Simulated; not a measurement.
# SnS4Cu2Zn, PBE0: a self-consistent calculation at fixed positions

Program: an electronic-structure code (development build), plane waves with its own PAW datasets. The cell is a known structure type with other elements put in, then strained and with its atoms displaced. It was generated, and needn't be a real material.

## Input

Lengths are in Å, energies in eV and positions fractional. Keys for the starting density, mixing and convergence are left out.

```yaml
crystal:
  lattice:
    - [0.05018, 5.239385, 0.024354]
    - [5.244542, 0.05018, -0.01121]
    - [2.658533, 2.620512, -5.343972]
  atoms:
    - { symbol: Sn, position: [0.552413, 0.520513, 0.950859] }
    - { symbol: S, position: [0.596704, 0.640528, 0.278702] }
    - { symbol: S, position: [0.365958, 0.836206, 0.768019] }
    - { symbol: S, position: [0.104665, 0.087381, 0.273432] }
    - { symbol: S, position: [0.882978, 0.391909, 0.755417] }
    - { symbol: Cu, position: [0.722154, 0.283369, 0.48606] }
    - { symbol: Cu, position: [0.223699, 0.752193, 0.52993] }
    - { symbol: Zn, position: [0.980962, 0.004962, 0.007803] }
kpoints:
  mp_grid: { grid: [2, 2, 2], shift: [0, 0, 0] }
magnetization:
  spin_polarized: false
scf:
  occupations: { method: fermi_dirac }
hamiltonian:
  pseudopotentials: { kind: paw }
  xc: pbe0
basis:
  ecutwfc: 420
```

## Result

The hybrid ran on the mesh above. Its free energy and density were then corrected to a 4×4×4 mesh, by adding the change that a PBE run showed between the two meshes.

- Free energy: -26207.0532 eV per cell, -3275.8817 eV per atom (its zero depends on the PAW datasets)
- Valence electrons: 88
- k-points at the start of the run: 8
- Spin: not polarised

Electrons near each atom are the smooth valence density's integral over a sphere (radii in Å: Sn 1.40, S 1.32, Cu 1.40, Zn 1.40). The spheres may overlap, only waves up to 11 Å⁻¹ are summed, and the values aren't ionic charges.

| Atom | Electrons |
|---|---|
| Sn 1 | 12.94 |
| S 2 | 5.62 |
| S 3 | 5.81 |
| S 4 | 5.50 |
| S 5 | 6.00 |
| Cu 6 | 18.78 |
| Cu 7 | 19.31 |
| Zn 8 | 11.60 |

Long-wave Fourier components of the smooth valence density, as its integral over the cell times exp(-iG·r), in electrons:

| h k l | d, Å | Re | Im |
|---|---|---|---|
| 0 0 1 | 5.350 | -13.8 | 4.56 |
| 1 0 0 | 4.722 | -0.08 | 4.12 |
| 0 1 1 | 4.717 | -1.67 | -4.56 |
| 0 1 0 | 4.701 | -4.01 | 3.51 |
| 1 0 1 | 4.688 | 4.15 | 1.54 |
| 1 1 1 | 3.742 | -13.2 | -1.74 |
| 1 -1 0 | 3.671 | -12.1 | -8.21 |
| 1 1 0 | 3.071 | 46.9 | -11.9 |
| 1 1 2 | 3.062 | 46.6 | 10.8 |
| 1 -1 -1 | 3.041 | 41.9 | 18.0 |
| 1 -1 1 | 3.014 | 43.0 | -2.22 |
| 1 0 -1 | 2.961 | -1.98 | 4.92 |
| 0 1 2 | 2.955 | 5.84 | -6.90 |
| 0 1 -1 | 2.943 | 7.94 | 4.45 |

This state isn't known to be the ground state.
